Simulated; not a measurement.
# I2O6Li2, a composed functional: a self-consistent calculation at fixed positions

Program: an electronic-structure code (development build), plane waves with its own PAW datasets. The cell matches entry 1529711 of the Crystallography Open Database, at 1.017 times its volume per atom.

## Input

Lengths are in Å, energies in eV and positions fractional. Keys for the starting density, mixing and convergence are left out.

```yaml
crystal:
  lattice:
    - [5.51461478, 0.0, 0.0]
    - [-2.75730739, 4.77579316, 0.0]
    - [0.0, 0.0, 5.20590093]
  atoms:
    - { symbol: I, position: [0.3333, 0.6667, 0.25] }
    - { symbol: I, position: [0.6666, 0.3333, 0.75] }
    - { symbol: O, position: [0.33, 0.0, 0.0] }
    - { symbol: O, position: [0.33, 0.33, 0.5] }
    - { symbol: O, position: [0.0, 0.33, 0.0] }
    - { symbol: O, position: [0.67, 0.0, 0.5] }
    - { symbol: O, position: [0.67, 0.67, 0.0] }
    - { symbol: O, position: [0.0, 0.67, 0.5] }
    - { symbol: Li, position: [0.0, 0.0, 0.25] }
    - { symbol: Li, position: [0.0, 0.0, 0.75] }
kpoints:
  mp_grid: { grid: [4, 4, 4], shift: [0.0, 0.0, 0.0] }
magnetization:
  spin_polarized: false
scf:
  occupations: { method: fermi_dirac }
  lower_state_search: "off"
hamiltonian:
  pseudopotentials: { kind: paw }
  xc: { exchange: { rpbe: 0.42, rpw86: 0.58 }, correlation: pbe }
basis:
  ecutwfc: 420
```

## Result

- Free energy: -18926.0249 eV per cell, -1892.6025 eV per atom (its zero depends on the PAW datasets)
- Energy extrapolated to zero smearing: -18926.0173 eV per cell
- Valence electrons: 76
- k-points at the start of the run: 24
- Spin: not polarised

Electrons near each atom are the smooth valence density's integral over a sphere (radii in Å: I 1.40, O 0.95, Li 1.40). The spheres may overlap, only waves up to 11 Å⁻¹ are summed, and the values aren't ionic charges.

| Atom | Electrons |
|---|---|
| I 1 | 14.67 |
| I 2 | 14.67 |
| O 3 | 5.52 |
| O 4 | 5.52 |
| O 5 | 5.52 |
| O 6 | 5.52 |
| O 7 | 5.52 |
| O 8 | 5.52 |
| Li 9 | 2.88 |
| Li 10 | 2.88 |

Long-wave Fourier components of the smooth valence density, as the integral over the cell of the density times exp(-iG·r), in electrons:

| h k l | d, Å | Re | Im |
|---|---|---|---|
| 1 0 0 | 4.776 | -8.09 | 0.00 |
| 1 -1 0 | 4.776 | -8.09 | 0.00 |
| 0 1 0 | 4.776 | -8.09 | 0.00 |
| 1 0 1 | 3.519 | -18.9 | -0.01 |
| 1 0 -1 | 3.519 | 18.9 | 0.01 |
| 1 -1 1 | 3.519 | 18.9 | 0.01 |
| 1 -1 -1 | 3.519 | -18.9 | -0.01 |
| 0 1 1 | 3.519 | 18.9 | 0.00 |
| 0 1 -1 | 3.519 | -18.9 | 0.00 |
| 2 -1 0 | 2.757 | 9.29 | 0.01 |
| 1 1 0 | 2.757 | 9.29 | 0.01 |
| 1 -2 0 | 2.757 | 9.29 | 0.01 |
| 0 0 2 | 2.603 | 3.07 | 0.00 |
| 2 -1 1 | 2.437 | 0.00 | 19.6 |

This state isn't known to be the ground state.
